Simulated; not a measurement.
# CNH5, r2SCAN: a self-consistent calculation at fixed positions

Program: an electronic-structure code (development build), plane waves with its own PAW datasets. The system is an isolated atom, molecule or cluster in a periodic box.

## Input

Lengths are in Å, energies in eV and positions fractional. Keys for the starting density, mixing and convergence are left out.

```yaml
crystal:
  lattice:
    - [10.945589, 0.0, 0.0]
    - [0.0, 11.391065, 0.0]
    - [0.0, 0.0, 10.368757]
  atoms:
    - { symbol: C, position: [0.520392695, 0.432082766, 0.504139933] }
    - { symbol: "N", position: [0.481108487, 0.552474872, 0.466255601] }
    - { symbol: H, position: [0.449773676, 0.388481548, 0.54617992] }
    - { symbol: H, position: [0.597878372, 0.446636594, 0.575507647] }
    - { symbol: H, position: [0.549463681, 0.386395649, 0.424492353] }
    - { symbol: H, position: [0.546873283, 0.613604351, 0.490993423] }
    - { symbol: H, position: [0.402121628, 0.571539, 0.517079618] }
kpoints:
  mp_grid: { grid: [1, 1, 1], shift: [0.0, 0.0, 0.0] }
magnetization:
  spin_polarized: false
scf:
  occupations: { method: fermi_dirac, width: 0.0596 }
  lower_state_search: "off"
hamiltonian:
  pseudopotentials: { kind: paw }
  xc: r2scan
basis:
  ecutwfc: 500
```

## Result

- Free energy: -716.9132 eV per cell, -102.4162 eV per atom (its zero depends on the PAW datasets)
- Energy extrapolated to zero smearing: -716.9132 eV per cell
- Valence electrons: 14
- k-points at the start of the run: 1
- Spin: not polarised

Electrons near each atom are the smooth valence density's integral over a sphere (radii in Å: C 1.06, N 1.02, H 0.66). The spheres may overlap, only waves up to 11 Å⁻¹ are summed, and the values aren't ionic charges.

| Atom | Electrons |
|---|---|
| C 1 | 4.76 |
| N 2 | 5.41 |
| H 3 | 0.98 |
| H 4 | 0.84 |
| H 5 | 0.97 |
| H 6 | 0.94 |
| H 7 | 0.94 |

Long-wave Fourier components of the smooth valence density, as its integral over the cell times exp(-iG·r), in electrons:

| h k l | d, Å | Re | Im |
|---|---|---|---|
| 0 1 0 | 11.391 | -12.1 | -0.53 |
| 1 0 0 | 10.946 | -13.0 | 0.17 |
| 0 0 1 | 10.369 | -13.0 | -0.74 |
| 1 1 0 | 7.893 | 11.9 | 0.36 |
| 1 -1 0 | 7.893 | 10.6 | -0.58 |
| 0 1 1 | 7.668 | 11.8 | 1.09 |
| 0 1 -1 | 7.668 | 10.8 | -0.20 |
| 1 0 1 | 7.527 | 12.0 | 0.67 |
| 1 0 -1 | 7.527 | 12.3 | -0.89 |
| 1 1 1 | 6.280 | -11.4 | -1.08 |
| 1 1 -1 | 6.280 | -10.9 | 0.41 |
| 1 -1 1 | 6.280 | -9.34 | -0.16 |
| 1 -1 -1 | 6.280 | -10.5 | 1.08 |
| 0 2 0 | 5.696 | 7.52 | 0.57 |

This state isn't known to be the ground state.
